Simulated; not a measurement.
# Si4Ti4Pt4, r2SCAN: a self-consistent calculation at fixed positions

Program: an electronic-structure code (development build), plane waves with its own PAW datasets. The cell is a known structure type with other elements put in, at an estimated volume. It was generated, and needn't be a real material.

## Input

Lengths are in Å, energies in eV and positions fractional. Keys for the starting density, mixing and convergence are left out.

```yaml
crystal:
  lattice:
    - [6.429131, 0.0, 0.0]
    - [0.0, 3.784159, 0.0]
    - [0.0, 0.0, 7.370374]
  atoms:
    - { symbol: Si, position: [0.7788, 0.25, 0.6345] }
    - { symbol: Si, position: [0.7212, 0.75, 0.1345] }
    - { symbol: Si, position: [0.2788, 0.25, 0.8655] }
    - { symbol: Si, position: [0.2212, 0.75, 0.3655] }
    - { symbol: Ti, position: [0.0263, 0.25, 0.1728] }
    - { symbol: Ti, position: [0.4737, 0.75, 0.6728] }
    - { symbol: Ti, position: [0.5263, 0.25, 0.3272] }
    - { symbol: Ti, position: [0.9737, 0.75, 0.8272] }
    - { symbol: Pt, position: [0.1473, 0.25, 0.5659] }
    - { symbol: Pt, position: [0.3527, 0.75, 0.0659] }
    - { symbol: Pt, position: [0.6473, 0.25, 0.9341] }
    - { symbol: Pt, position: [0.8527, 0.75, 0.4341] }
kpoints:
  mp_grid: { grid: [3, 5, 3], shift: [0.5, 0.0, 0.0] }
magnetization:
  spin_polarized: false
scf:
  occupations: { method: fermi_dirac }
  lower_state_search: "off"
hamiltonian:
  pseudopotentials: { kind: paw }
  xc: r2scan
basis:
  ecutwfc: 500
```

## Result

- Free energy: -62733.4078 eV per cell, -5227.7840 eV per atom (its zero depends on the PAW datasets)
- Energy extrapolated to zero smearing: -62733.3334 eV per cell
- Valence electrons: 136
- k-points at the start of the run: 12
- Spin: not polarised

Electrons near each atom are the smooth valence density's integral over a sphere (radii in Å: Si 1.40, Ti 1.40, Pt 1.40). The spheres may overlap, only waves up to 11 Å⁻¹ are summed, and the values aren't ionic charges.

| Atom | Electrons |
|---|---|
| Si 1 | 4.03 |
| Si 2 | 4.03 |
| Si 3 | 4.03 |
| Si 4 | 4.03 |
| Ti 5 | 10.83 |
| Ti 6 | 10.83 |
| Ti 7 | 10.83 |
| Ti 8 | 10.83 |
| Pt 9 | 17.40 |
| Pt 10 | 17.40 |
| Pt 11 | 17.40 |
| Pt 12 | 17.40 |

Long-wave Fourier components of the smooth valence density, as its integral over the cell times exp(-iG·r), in electrons:

| h k l | d, Å | Re | Im |
|---|---|---|---|
| 1 0 1 | 4.845 | -15.6 | 0.00 |
| 1 0 -1 | 4.845 | -15.6 | 0.00 |
| 0 0 2 | 3.685 | 14.8 | 0.00 |
| 0 1 1 | 3.366 | -4.32 | 0.00 |
| 0 1 -1 | 3.366 | 4.32 | 0.00 |
| 2 0 0 | 3.215 | 11.3 | 0.00 |
| 1 0 2 | 3.197 | -26.2 | 0.00 |
| 1 0 -2 | 3.197 | 26.2 | 0.00 |
| 1 1 1 | 2.982 | 26.6 | 0.00 |
| 1 1 -1 | 2.982 | 26.6 | 0.00 |
| 1 -1 1 | 2.982 | -26.6 | 0.00 |
| 1 -1 -1 | 2.982 | -26.6 | 0.00 |
| 2 0 1 | 2.946 | 7.24 | 0.00 |
| 2 0 -1 | 2.946 | -7.24 | 0.00 |

This state isn't known to be the ground state.
